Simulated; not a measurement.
# Ti4C2S6K2Nb2, LDA: a self-consistent calculation at fixed positions

Program: an electronic-structure code (development build), plane waves with its own PAW datasets. The cell is a stack of two films. It was generated, and needn't be a real material.

## Input

Lengths are in Å, energies in eV and positions fractional. Keys for the starting density, mixing and convergence are left out.

```yaml
crystal:
  lattice:
    - [3.383007, -0.005282, 0.007886]
    - [1.696075, -2.947714, -0.014323]
    - [0.067363, 0.180173, 28.369488]
  atoms:
    - { symbol: Ti, position: [0.265322, 0.32518, 0.104867] }
    - { symbol: Ti, position: [0.558059, 0.686073, 0.300416] }
    - { symbol: Ti, position: [0.27254, 0.332018, 0.2218] }
    - { symbol: Ti, position: [0.620035, 0.646249, 0.027498] }
    - { symbol: C, position: [0.915693, 0.008484, 0.0669] }
    - { symbol: C, position: [0.896768, 0.006927, 0.257465] }
    - { symbol: S, position: [0.589146, 0.644599, 0.162482] }
    - { symbol: S, position: [0.245911, 0.302122, 0.354288] }
    - { symbol: S, position: [0.257177, 0.791809, 0.661739] }
    - { symbol: S, position: [0.574377, 0.132638, 0.965316] }
    - { symbol: S, position: [0.247094, 0.784219, 0.777513] }
    - { symbol: S, position: [0.594986, 0.125277, 0.479165] }
    - { symbol: K, position: [0.905909, 0.465454, 0.571056] }
    - { symbol: K, position: [0.934078, 0.43813, 0.873011] }
    - { symbol: Nb, position: [0.916634, 0.457449, 0.724038] }
    - { symbol: Nb, position: [0.927254, 0.444128, 0.419541] }
kpoints:
  mp_grid: { grid: [6, 6, 1], shift: [0.0, 0.0, 0.5] }
magnetization:
  spin_polarized: false
scf:
  occupations: { method: fermi_dirac }
  lower_state_search: "off"
hamiltonian:
  pseudopotentials: { kind: paw }
  xc: lda
basis:
  ecutwfc: 420
```

## Result

- Free energy: -27398.0538 eV per cell, -1712.3784 eV per atom (its zero depends on the PAW datasets)
- Energy extrapolated to zero smearing: -27397.9624 eV per cell
- Valence electrons: 136
- k-points at the start of the run: 20
- Spin: not polarised

Electrons near each atom are the smooth valence density's integral over a sphere (radii in Å: Ti 1.40, C 1.06, S 1.32, K 1.40, Nb 1.40). The spheres may overlap, only waves up to 11 Å⁻¹ are summed, and the values aren't ionic charges.

| Atom | Electrons |
|---|---|
| Ti 1 | 11.12 |
| Ti 2 | 11.12 |
| Ti 3 | 11.14 |
| Ti 4 | 11.06 |
| C 5 | 3.75 |
| C 6 | 3.73 |
| S 7 | 5.49 |
| S 8 | 5.86 |
| S 9 | 5.31 |
| S 10 | 5.28 |
| S 11 | 5.48 |
| S 12 | 5.34 |
| K 13 | 7.87 |
| K 14 | 7.86 |
| Nb 15 | 11.34 |
| Nb 16 | 11.59 |

Long-wave Fourier components of the smooth valence density, as its integral over the cell times exp(-iG·r), in electrons:

| h k l | d, Å | Re | Im |
|---|---|---|---|
| 0 0 1 | 28.368 | 5.10 | -19.7 |
| 0 0 2 | 14.184 | -9.05 | -5.26 |
| 0 0 3 | 9.456 | 9.26 | -14.1 |
| 0 0 4 | 7.092 | 9.43 | -1.42 |
| 0 0 5 | 5.673 | -4.99 | -8.42 |
| 0 0 6 | 4.728 | -16.2 | -8.57 |
| 0 0 7 | 4.053 | 16.0 | -4.69 |
| 0 0 8 | 3.546 | -0.69 | 5.58 |
| 0 0 9 | 3.152 | 11.6 | 7.13 |
| 0 1 0 | 2.945 | -28.9 | -6.69 |
| 1 1 0 | 2.938 | -22.6 | -18.3 |
| 0 1 -1 | 2.933 | 7.44 | 0.67 |
| 1 0 0 | 2.929 | 4.07 | 3.05 |
| 0 1 1 | 2.925 | -2.62 | 0.90 |

This state isn't known to be the ground state.
